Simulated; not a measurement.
# Tm2Pd4Si3As, a composed functional +U: a self-consistent calculation at fixed positions

Program: an electronic-structure code (development build), plane waves with its own PAW datasets. The cell is a crystal's, with a point defect. It was generated, and needn't be a real material.

## Input

Lengths are in Å, energies in eV and positions fractional. Keys for the starting density, mixing and convergence are left out.

```yaml
crystal:
  lattice:
    - [-1.982221, 2.192758, 5.029291]
    - [4.128624, 0.191817, -0.01146]
    - [2.365854, 6.454092, -4.818704]
  atoms:
    - { symbol: Tm, position: [0.983852, 0.962995, 0.97739] }
    - { symbol: Tm, position: [0.478346, 0.011936, 0.494395] }
    - { symbol: Pd, position: [0.120082, 0.289224, 0.611452] }
    - { symbol: Pd, position: [0.686629, 0.189664, 0.158864] }
    - { symbol: Pd, position: [0.328376, 0.728748, 0.85697] }
    - { symbol: Pd, position: [0.874694, 0.695439, 0.345925] }
    - { symbol: Si, position: [0.031766, 0.383163, 0.283754] }
    - { symbol: As, position: [0.539766, 0.366047, 0.758981] }
    - { symbol: Si, position: [0.445438, 0.563299, 0.183654] }
    - { symbol: Si, position: [0.972562, 0.622505, 0.699625] }
kpoints:
  mp_grid: { grid: [4, 5, 3], shift: [0.0, 0.0, 0.0] }
magnetization:
  spin_polarized: false
scf:
  occupations: { method: fermi_dirac }
hamiltonian:
  pseudopotentials: { kind: paw }
  xc: { exchange: slater, correlation: lda }
  hubbard:
    projectors: all-electron-ortho-atomic
    sites: [{ species: Tm, l: f, u_eff: 2.61 }]
basis:
  ecutwfc: 420
```

## Result

- Free energy: -59345.3074 eV per cell, -5934.5307 eV per atom (its zero depends on the PAW datasets)
- Energy extrapolated to zero smearing: -59345.1079 eV per cell
- Valence electrons: 145
- k-points at the start of the run: 31
- Spin: not polarised

Electrons near each atom are the smooth valence density's integral over a sphere (radii in Å: Tm 1.40, Pd 1.40, Si 1.40, As 1.40). The spheres may overlap, only waves up to 11 Å⁻¹ are summed, and the values aren't ionic charges.

| Atom | Electrons |
|---|---|
| Tm 1 | 20.92 |
| Tm 2 | 20.94 |
| Pd 3 | 17.72 |
| Pd 4 | 17.83 |
| Pd 5 | 17.69 |
| Pd 6 | 17.81 |
| Si 7 | 4.65 |
| As 8 | 14.34 |
| Si 9 | 3.48 |
| Si 10 | 4.06 |

Eigenvalues of the Hubbard occupation matrices (for one spin):

- Tm 1 4f: 0.48 0.98 0.98 0.99 0.99 0.99 1.00
- Tm 2 4f: 0.49 0.97 0.98 0.99 0.99 0.99 0.99

Long-wave Fourier components of the smooth valence density, as its integral over the cell times exp(-iG·r), in electrons:

| h k l | d, Å | Re | Im |
|---|---|---|---|
| 0 0 1 | 7.760 | -2.60 | 9.11 |
| 1 0 0 | 5.382 | -0.79 | 2.53 |
| 1 0 -1 | 4.966 | -19.2 | 14.6 |
| 1 0 1 | 4.025 | 43.4 | -3.57 |
| 0 0 2 | 3.880 | 7.72 | 6.07 |
| 1 -1 -1 | 3.814 | 23.6 | -5.29 |
| 0 1 1 | 3.792 | 9.73 | 1.24 |
| 0 1 0 | 3.791 | 18.3 | -4.64 |
| 1 -1 0 | 3.550 | -7.16 | -7.61 |
| 1 0 -2 | 3.540 | 6.16 | -11.3 |
| 1 -1 -2 | 3.309 | -13.5 | 3.51 |
| 0 1 2 | 3.120 | -2.94 | 4.93 |
| 0 1 -1 | 3.118 | 0.96 | 16.1 |
| 1 0 2 | 2.861 | 12.9 | -8.19 |

This state isn't known to be the ground state.
